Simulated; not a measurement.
# RuK2O6H4, PBE: a self-consistent calculation at fixed positions

Program: an electronic-structure code (development build), plane waves with its own PAW datasets. The cell is a known structure type with other elements put in, at an estimated volume. It was generated, and needn't be a real material.

## Input

Lengths are in Å, energies in eV and positions fractional. Keys for the starting density, mixing and convergence are left out.

```yaml
crystal:
  lattice:
    - [0.0, 5.667296, 0.0]
    - [5.667296, 0.0, 0.0]
    - [2.833648, 2.833648, -4.777367]
  atoms:
    - { symbol: Ru, position: [0.5, 0.5, 0.0] }
    - { symbol: K, position: [0.25, 0.75, 0.5] }
    - { symbol: K, position: [0.75, 0.25, 0.5] }
    - { symbol: O, position: [0.3147, 0.3147, 0.3706] }
    - { symbol: O, position: [0.6853, 0.6853, 0.6294] }
    - { symbol: O, position: [0.752, 0.752, 0.0] }
    - { symbol: O, position: [0.752, 0.248, 0.0] }
    - { symbol: O, position: [0.248, 0.248, 0.0] }
    - { symbol: O, position: [0.248, 0.752, 0.0] }
    - { symbol: H, position: [0.874797, 0.874797, 0.0] }
    - { symbol: H, position: [0.874797, 0.125203, 0.0] }
    - { symbol: H, position: [0.125203, 0.125203, 0.0] }
    - { symbol: H, position: [0.125203, 0.874797, 0.0] }
kpoints:
  mp_grid: { grid: [4, 4, 4], shift: [0.0, 0.0, 0.5] }
magnetization:
  spin_polarized: false
scf:
  occupations: { method: fermi_dirac, width: 0.0487 }
  lower_state_search: "off"
hamiltonian:
  pseudopotentials: { kind: paw }
  xc: pbe
basis:
  ecutwfc: 420
```

## Result

- Free energy: -12417.4942 eV per cell, -955.1919 eV per atom (its zero depends on the PAW datasets)
- Energy extrapolated to zero smearing: -12417.4615 eV per cell
- Valence electrons: 74
- k-points at the start of the run: 11
- Spin: not polarised

Electrons near each atom are the smooth valence density's integral over a sphere (radii in Å: Ru 1.40, K 1.40, O 0.95, H 0.66). The spheres may overlap, only waves up to 11 Å⁻¹ are summed, and the values aren't ionic charges.

| Atom | Electrons |
|---|---|
| Ru 1 | 16.09 |
| K 2 | 7.82 |
| K 3 | 7.82 |
| O 4 | 5.62 |
| O 5 | 5.62 |
| O 6 | 5.80 |
| O 7 | 5.80 |
| O 8 | 5.80 |
| O 9 | 5.80 |
| H 10 | 1.02 |
| H 11 | 1.02 |
| H 12 | 1.02 |
| H 13 | 1.02 |

Long-wave Fourier components of the smooth valence density, as its integral over the cell times exp(-iG·r), in electrons:

| h k l | d, Å | Re | Im |
|---|---|---|---|
| 0 1 0 | 4.874 | -14.6 | 0.00 |
| 0 1 1 | 4.874 | -14.6 | 0.00 |
| 1 0 0 | 4.874 | -14.6 | 0.00 |
| 1 0 1 | 4.874 | -14.6 | 0.00 |
| 0 0 1 | 4.777 | 16.2 | 0.00 |
| 1 1 1 | 4.007 | 10.2 | 0.00 |
| 1 -1 0 | 4.007 | 10.2 | 0.00 |
| 1 1 0 | 3.070 | 14.5 | 0.00 |
| 1 1 2 | 3.070 | 14.5 | 0.00 |
| 1 -1 1 | 3.070 | 14.5 | 0.00 |
| 1 -1 -1 | 3.070 | 14.5 | 0.00 |
| 0 2 1 | 2.834 | 9.52 | 0.00 |
| 2 0 1 | 2.834 | 9.52 | 0.00 |
| 0 1 2 | 2.776 | 0.77 | 0.00 |

This state isn't known to be the ground state.
